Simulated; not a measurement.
# O8I4Bi4Ba4, r2SCAN: a self-consistent calculation at fixed positions

Program: an electronic-structure code (development build), plane waves with its own PAW datasets. The cell is a slab in vacuum. It was generated, and needn't be a real material.

## Input

Lengths are in Å, energies in eV and positions fractional. Keys for the starting density, mixing and convergence are left out.

```yaml
crystal:
  lattice:
    - [5.899967, 0.0, 0.0]
    - [-0.023392, 6.142676, 0.0]
    - [0.0, 0.0, 30.28303548]
  atoms:
    - { symbol: O, position: [0.935636, 0.353661, 0.29705037] }
    - { symbol: O, position: [0.985769, 0.787254, 0.53127131] }
    - { symbol: O, position: [0.507965, 0.832274, 0.3017166] }
    - { symbol: O, position: [0.501504, 0.288617, 0.53747749] }
    - { symbol: O, position: [0.998449, 0.820959, 0.3029462] }
    - { symbol: O, position: [0.000549, 0.333809, 0.53548969] }
    - { symbol: O, position: [0.470037, 0.346488, 0.30326127] }
    - { symbol: O, position: [0.52282, 0.830465, 0.53698172] }
    - { symbol: I, position: [0.749336, 0.064968, 0.42475275] }
    - { symbol: I, position: [0.750643, 0.580478, 0.64955324] }
    - { symbol: I, position: [0.255678, 0.573823, 0.42656141] }
    - { symbol: I, position: [0.263381, 0.02668, 0.6521201] }
    - { symbol: Bi, position: [0.733694, 0.090584, 0.28068521] }
    - { symbol: Bi, position: [0.734425, 0.558958, 0.50193594] }
    - { symbol: Bi, position: [0.249679, 0.085765, 0.3386936] }
    - { symbol: Bi, position: [0.249398, 0.526808, 0.56764411] }
    - { symbol: Ba, position: [0.775051, 0.551962, 0.35081682] }
    - { symbol: Ba, position: [0.776681, 0.061889, 0.58559245] }
    - { symbol: Ba, position: [0.243067, 0.070204, 0.49159467] }
    - { symbol: Ba, position: [0.30334, 0.534876, 0.7193148] }
kpoints:
  mp_grid: { grid: [3, 3, 1], shift: [0.0, 0.0, 0.0] }
magnetization:
  spin_polarized: false
scf:
  occupations: { method: gaussian, width: 0.0206 }
  lower_state_search: "off"
hamiltonian:
  pseudopotentials: { kind: paw }
  xc: r2scan
efield:
  axis: 3
  dipole_correction: true
basis:
  ecutwfc: 500
```

## Result

- Free energy: -108171.0233 eV per cell, -5408.5512 eV per atom (its zero depends on the PAW datasets)
- Energy extrapolated to zero smearing: -108171.0204 eV per cell
- Valence electrons: 216
- k-points at the start of the run: 5
- Spin: not polarised

Electrons near each atom are the smooth valence density's integral over a sphere (radii in Å: O 0.95, I 1.40, Bi 1.40, Ba 1.40). The spheres may overlap, only waves up to 11 Å⁻¹ are summed, and the values aren't ionic charges.

| Atom | Electrons |
|---|---|
| O 1 | 5.63 |
| O 2 | 5.62 |
| O 3 | 5.51 |
| O 4 | 5.64 |
| O 5 | 5.49 |
| O 6 | 5.70 |
| O 7 | 5.52 |
| O 8 | 5.58 |
| I 9 | 15.14 |
| I 10 | 15.15 |
| I 11 | 15.14 |
| I 12 | 15.14 |
| Bi 13 | 12.78 |
| Bi 14 | 12.59 |
| Bi 15 | 12.51 |
| Bi 16 | 12.65 |
| Ba 17 | 7.47 |
| Ba 18 | 7.40 |
| Ba 19 | 7.43 |
| Ba 20 | 7.25 |

Long-wave Fourier components of the smooth valence density, as the integral over the cell of the density times exp(-iG·r), in electrons:

| h k l | d, Å | Re | Im |
|---|---|---|---|
| 0 0 1 | 30.283 | -146 | -20.0 |
| 0 0 2 | 15.142 | 18.3 | 4.74 |
| 0 0 3 | 10.094 | 34.5 | 27.2 |
| 0 0 4 | 7.571 | 2.82 | -29.5 |
| 0 1 0 | 6.143 | -2.78 | -1.83 |
| 0 0 5 | 6.057 | -39.8 | -1.42 |
| 0 1 1 | 6.020 | -6.11 | -21.5 |
| 0 1 -1 | 6.020 | 20.8 | 17.5 |
| 1 0 0 | 5.900 | -4.09 | 3.21 |
| 1 0 1 | 5.791 | 16.8 | -2.68 |
| 1 0 -1 | 5.791 | -14.4 | 1.40 |
| 0 1 2 | 5.692 | -6.09 | 18.5 |
| 0 1 -2 | 5.692 | -23.8 | -4.84 |
| 1 0 2 | 5.497 | -1.98 | -0.33 |

This state isn't known to be the ground state.
